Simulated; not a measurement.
# Ta4Ge8, r2SCAN: a self-consistent calculation at fixed positions

Program: an electronic-structure code (development build), plane waves with its own PAW datasets. The cell is a known structure type with other elements put in, then strained and with its atoms displaced. It was generated, and needn't be a real material.

## Input

Lengths are in Å, energies in eV and positions fractional. Keys for the starting density, mixing and convergence are left out.

```yaml
crystal:
  lattice:
    - [0.013034, 5.209692, 0.017415]
    - [-0.03852, -2.575195, 8.884816]
    - [4.534924, 2.616174, -0.007628]
  atoms:
    - { symbol: Ta, position: [0.108267, 0.257007, 0.995701] }
    - { symbol: Ta, position: [0.864987, 0.759165, 0.999665] }
    - { symbol: Ta, position: [0.136488, 0.235279, 0.469099] }
    - { symbol: Ta, position: [0.370281, 0.739235, 0.490724] }
    - { symbol: Ge, position: [0.332289, 0.81924, 0.105943] }
    - { symbol: Ge, position: [0.569844, 0.137419, 0.035159] }
    - { symbol: Ge, position: [0.768852, 0.66702, 0.576215] }
    - { symbol: Ge, position: [0.67324, 0.321663, 0.463586] }
    - { symbol: Ge, position: [0.762325, 0.977972, 0.354766] }
    - { symbol: Ge, position: [0.133713, 0.998012, 0.656399] }
    - { symbol: Ge, position: [0.364342, 0.489946, 0.184712] }
    - { symbol: Ge, position: [0.128284, 0.528624, 0.8107] }
kpoints:
  mp_grid: { grid: [4, 2, 4], shift: [0.5, 0.0, 0.0] }
magnetization:
  spin_polarized: false
scf:
  occupations: { method: fermi_dirac }
  lower_state_search: "off"
hamiltonian:
  pseudopotentials: { kind: paw }
  xc: r2scan
basis:
  ecutwfc: 500
```

## Result

- Free energy: -74196.9955 eV per cell, -6183.0830 eV per atom (its zero depends on the PAW datasets)
- Energy extrapolated to zero smearing: -74196.9123 eV per cell
- Valence electrons: 164
- k-points at the start of the run: 16
- Spin: not polarised

Electrons near each atom are the smooth valence density's integral over a sphere (radii in Å: Ta 1.40, Ge 1.40). The spheres may overlap, only waves up to 11 Å⁻¹ are summed, and the values aren't ionic charges.

| Atom | Electrons |
|---|---|
| Ta 1 | 11.53 |
| Ta 2 | 11.69 |
| Ta 3 | 11.56 |
| Ta 4 | 11.92 |
| Ge 5 | 13.25 |
| Ge 6 | 13.04 |
| Ge 7 | 13.11 |
| Ge 8 | 13.09 |
| Ge 9 | 13.16 |
| Ge 10 | 13.13 |
| Ge 11 | 13.11 |
| Ge 12 | 13.14 |

Long-wave Fourier components of the smooth valence density, as its integral over the cell times exp(-iG·r), in electrons:

| h k l | d, Å | Re | Im |
|---|---|---|---|
| 0 1 0 | 8.893 | 2.41 | 5.07 |
| 0 0 1 | 4.528 | -5.54 | -8.53 |
| 0 2 0 | 4.447 | -14.4 | -3.73 |
| 1 0 1 | 4.388 | 4.58 | 9.94 |
| 1 -1 1 | 4.384 | 4.20 | 6.99 |
| 1 0 0 | 4.378 | 1.91 | -10.2 |
| 1 -1 0 | 4.358 | 3.25 | 11.5 |
| 0 1 -1 | 4.047 | 3.57 | 5.64 |
| 0 1 1 | 4.024 | -5.83 | -5.39 |
| 1 1 0 | 3.604 | 1.03 | 6.59 |
| 1 1 1 | 3.601 | -2.56 | 7.00 |
| 1 -2 1 | 3.594 | -7.12 | -1.30 |
| 1 -2 0 | 3.571 | -2.59 | -6.43 |
| 0 2 -1 | 3.184 | -14.6 | -7.74 |

This state isn't known to be the ground state.
